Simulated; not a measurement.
# Tl2Cd2Bi2Se4, Hartree-Fock: a self-consistent calculation at fixed positions

Program: an electronic-structure code (development build), plane waves with its own PAW datasets. The cell is a known structure type with other elements put in, at an estimated volume. It was generated, and needn't be a real material.

## Input

Lengths are in Å, energies in eV and positions fractional. Keys for the starting density, mixing and convergence are left out.

```yaml
crystal:
  lattice:
    - [0.0, 4.075726, 0.0]
    - [6.640069, -2.037863, 0.0]
    - [0.152208, 0.0, -9.909109]
  atoms:
    - { symbol: Tl, position: [0.28679, 0.57358, 0.31286] }
    - { symbol: Tl, position: [0.71321, 0.42642, 0.68714] }
    - { symbol: Cd, position: [0.0, 0.0, 0.5] }
    - { symbol: Cd, position: [0.0, 0.0, 0.0] }
    - { symbol: Bi, position: [0.36088, 0.72176, 0.9234] }
    - { symbol: Bi, position: [0.63912, 0.27824, 0.0766] }
    - { symbol: Se, position: [0.92128, 0.84256, 0.25835] }
    - { symbol: Se, position: [0.07872, 0.15744, 0.74165] }
    - { symbol: Se, position: [0.35803, 0.71606, 0.55798] }
    - { symbol: Se, position: [0.64197, 0.28394, 0.44202] }
kpoints:
  mp_grid: { grid: [4, 2, 1], shift: [0, 0, 0] }
magnetization:
  spin_polarized: false
scf:
  occupations: { method: fermi_dirac, width: 0.0168 }
hamiltonian:
  pseudopotentials: { kind: paw }
  xc: hf
basis:
  ecutwfc: 420
```

## Result

The hybrid ran on the mesh above. Its free energy and density were then corrected to a 5×3×2 mesh, by adding the change that a PBE run showed between the two meshes.

- Free energy: -85251.0148 eV per cell, -8525.1015 eV per atom (its zero depends on the PAW datasets)
- Valence electrons: 160
- k-points at the start of the run: 6
- Spin: not polarised

Electrons near each atom are the smooth valence density's integral over a sphere (radii in Å: Tl 1.40, Cd 1.40, Bi 1.40, Se 1.40). The spheres may overlap, only waves up to 11 Å⁻¹ are summed, and the values aren't ionic charges.

| Atom | Electrons |
|---|---|
| Tl 1 | 11.16 |
| Tl 2 | 11.16 |
| Cd 3 | 18.63 |
| Cd 4 | 18.83 |
| Bi 5 | 12.62 |
| Bi 6 | 12.62 |
| Se 7 | 15.14 |
| Se 8 | 15.14 |
| Se 9 | 15.13 |
| Se 10 | 15.13 |

Long-wave Fourier components of the smooth valence density, as its integral over the cell times exp(-iG·r), in electrons:

| h k l | d, Å | Re | Im |
|---|---|---|---|
| 0 0 1 | 9.909 | -15.1 | 0.00 |
| 0 1 0 | 6.639 | 21.8 | 0.00 |
| 0 1 1 | 5.555 | 19.7 | 0.00 |
| 0 1 -1 | 5.477 | -3.23 | 0.00 |
| 0 0 2 | 4.955 | 26.1 | 0.00 |
| 0 1 2 | 4.000 | 15.2 | 0.00 |
| 0 1 -2 | 3.942 | 29.7 | 0.00 |
| 1 0 0 | 3.896 | 21.0 | 0.00 |
| 1 -1 0 | 3.896 | 21.0 | 0.00 |
| 1 0 1 | 3.632 | 14.4 | 0.00 |
| 1 -1 -1 | 3.632 | 14.4 | 0.00 |
| 1 0 -1 | 3.620 | -6.08 | 0.00 |
| 1 -1 1 | 3.620 | -6.06 | 0.00 |
| 0 2 0 | 3.320 | -8.52 | 0.00 |

This state isn't known to be the ground state.
